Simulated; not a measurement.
# In3Ho, r2SCAN0: a self-consistent calculation at fixed positions

Program: an electronic-structure code (development build), plane waves with its own PAW datasets. The cell matches entry 1523780 of the Crystallography Open Database, at 1.031 times its volume per atom.

## Input

Lengths are in Å, energies in eV and positions fractional. Keys for the starting density, mixing and convergence are left out.

```yaml
crystal:
  lattice:
    - [4.62027253, 0.0, 0.0]
    - [0.0, 4.62027253, 0.0]
    - [0.0, 0.0, 4.62027253]
  atoms:
    - { symbol: In, position: [0.0, 0.5, 0.5] }
    - { symbol: In, position: [0.5, 0.0, 0.5] }
    - { symbol: In, position: [0.5, 0.5, 0.0] }
    - { symbol: Ho, position: [0.0, 0.0, 0.0], spin: 4.0 }
kpoints:
  mp_grid: { grid: [2, 2, 2], shift: [0, 0, 0] }
magnetization:
  spin_polarized: true
scf:
  occupations: { method: fermi_dirac }
hamiltonian:
  pseudopotentials: { kind: paw }
  xc: r2scan0
basis:
  ecutwfc: 500
```

## Result

The hybrid ran on the mesh above. Its free energy and density were then corrected to a 4×4×4 mesh, by adding the change that an r2SCAN run showed between the two meshes.

- Free energy: -28165.5145 eV per cell, -7041.3786 eV per atom (its zero depends on the PAW datasets)
- Valence electrons: 60
- Spin: collinear
- Total spin moment of the cell: about 3.9 μB

Electrons near each atom are the smooth valence density's integral over a sphere (radii in Å: In 1.40, Ho 1.40). The spheres may overlap, only waves up to 11 Å⁻¹ are summed, and the values aren't ionic charges. The spin moments are the program's own, from other spheres that don't overlap.

| Atom | Electrons | Spin moment, μB |
|---|---|---|
| In 1 | 11.48 | -0.02 |
| In 2 | 11.46 | 0.08 |
| In 3 | 11.48 | -0.02 |
| Ho 4 | 18.73 | 4.14 |

Long-wave Fourier components of the smooth valence density, as its integral over the cell times exp(-iG·r), in electrons:

| h k l | d, Å | Re | Im |
|---|---|---|---|
| 0 0 1 | 4.620 | 6.80 | 0.00 |
| 0 1 0 | 4.620 | 6.72 | 0.00 |
| 1 0 0 | 4.620 | 6.80 | 0.00 |
| 0 1 1 | 3.267 | 5.92 | 0.00 |
| 0 1 -1 | 3.267 | 5.92 | 0.00 |
| 1 0 1 | 3.267 | 5.91 | 0.00 |
| 1 0 -1 | 3.267 | 5.91 | 0.00 |
| 1 1 0 | 3.267 | 5.91 | 0.00 |
| 1 -1 0 | 3.267 | 5.92 | 0.00 |
| 1 1 1 | 2.667 | 32.4 | 0.00 |
| 1 1 -1 | 2.667 | 32.4 | 0.00 |
| 1 -1 1 | 2.667 | 32.5 | 0.00 |
| 1 -1 -1 | 2.667 | 32.4 | 0.00 |
| 0 0 2 | 2.310 | 28.0 | 0.00 |

This state isn't known to be the ground state. A hybrid can settle in a wrong state on a partly filled d or f shell, so these values are doubtful.
